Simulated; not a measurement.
# Bi4W2O8, PBE: a self-consistent calculation at fixed positions

Program: an electronic-structure code (development build), plane waves with its own PAW datasets. The cell is a known structure type with other elements put in, at an estimated volume. It was generated, and needn't be a real material.

## Input

Lengths are in Å, energies in eV and positions fractional. Keys for the starting density, mixing and convergence are left out.

```yaml
crystal:
  lattice:
    - [0.0, 0.0, 5.898209]
    - [4.303626, -4.303626, 2.949105]
    - [4.303626, 4.303626, -2.949105]
  atoms:
    - { symbol: Bi, position: [0.3222, 0.8556, 0.5] }
    - { symbol: Bi, position: [0.1778, 0.5, 0.8556] }
    - { symbol: Bi, position: [0.6778, 0.1444, 0.5] }
    - { symbol: Bi, position: [0.8222, 0.5, 0.1444] }
    - { symbol: W, position: [0.1699, 0.0, 0.0] }
    - { symbol: W, position: [0.6699, 0.0, 0.0] }
    - { symbol: O, position: [0.248, 0.112, 0.308] }
    - { symbol: O, position: [0.36, 0.692, 0.112] }
    - { symbol: O, position: [0.052, 0.888, 0.692] }
    - { symbol: O, position: [0.94, 0.308, 0.888] }
    - { symbol: O, position: [0.748, 0.692, 0.888] }
    - { symbol: O, position: [0.86, 0.888, 0.308] }
    - { symbol: O, position: [0.552, 0.308, 0.112] }
    - { symbol: O, position: [0.44, 0.112, 0.692] }
kpoints:
  mp_grid: { grid: [4, 3, 3], shift: [0.0, 0.0, 0.0] }
magnetization:
  spin_polarized: false
scf:
  occupations: { method: gaussian, width: 0.0451 }
  lower_state_search: "off"
hamiltonian:
  pseudopotentials: { kind: paw }
  xc: pbe
basis:
  ecutwfc: 420
```

## Result

- Free energy: -74886.8900 eV per cell, -5349.0636 eV per atom (its zero depends on the PAW datasets)
- Energy extrapolated to zero smearing: -74886.8871 eV per cell
- Valence electrons: 136
- k-points at the start of the run: 14
- Spin: not polarised

Electrons near each atom are the smooth valence density's integral over a sphere (radii in Å: Bi 1.40, W 1.40, O 0.95). The spheres may overlap, only waves up to 11 Å⁻¹ are summed, and the values aren't ionic charges.

| Atom | Electrons |
|---|---|
| Bi 1 | 12.81 |
| Bi 2 | 12.81 |
| Bi 3 | 12.81 |
| Bi 4 | 12.81 |
| W 5 | 12.86 |
| W 6 | 12.86 |
| O 7 | 5.73 |
| O 8 | 5.73 |
| O 9 | 5.73 |
| O 10 | 5.73 |
| O 11 | 5.73 |
| O 12 | 5.73 |
| O 13 | 5.73 |
| O 14 | 5.73 |

Long-wave Fourier components of the smooth valence density, as its integral over the cell times exp(-iG·r), in electrons:

| h k l | d, Å | Re | Im |
|---|---|---|---|
| 0 0 1 | 6.086 | 22.9 | 0.00 |
| 0 1 0 | 6.086 | 22.9 | 0.00 |
| 0 1 1 | 4.304 | -17.3 | 0.00 |
| 0 1 -1 | 4.304 | -17.3 | 0.00 |
| 1 0 -2 | 3.224 | -16.9 | -9.64 |
| 1 2 0 | 3.224 | 16.9 | 9.64 |
| 1 -1 -1 | 3.224 | 16.9 | 9.64 |
| 1 0 1 | 3.224 | 16.9 | 9.64 |
| 1 1 1 | 3.224 | -16.9 | -9.64 |
| 1 1 -2 | 3.224 | 16.9 | 9.64 |
| 1 2 -1 | 3.224 | -16.9 | -9.64 |
| 1 -1 0 | 3.224 | -16.9 | -9.64 |
| 0 0 2 | 3.043 | 16.5 | 0.00 |
| 0 2 0 | 3.043 | 16.5 | 0.00 |

This state isn't known to be the ground state.
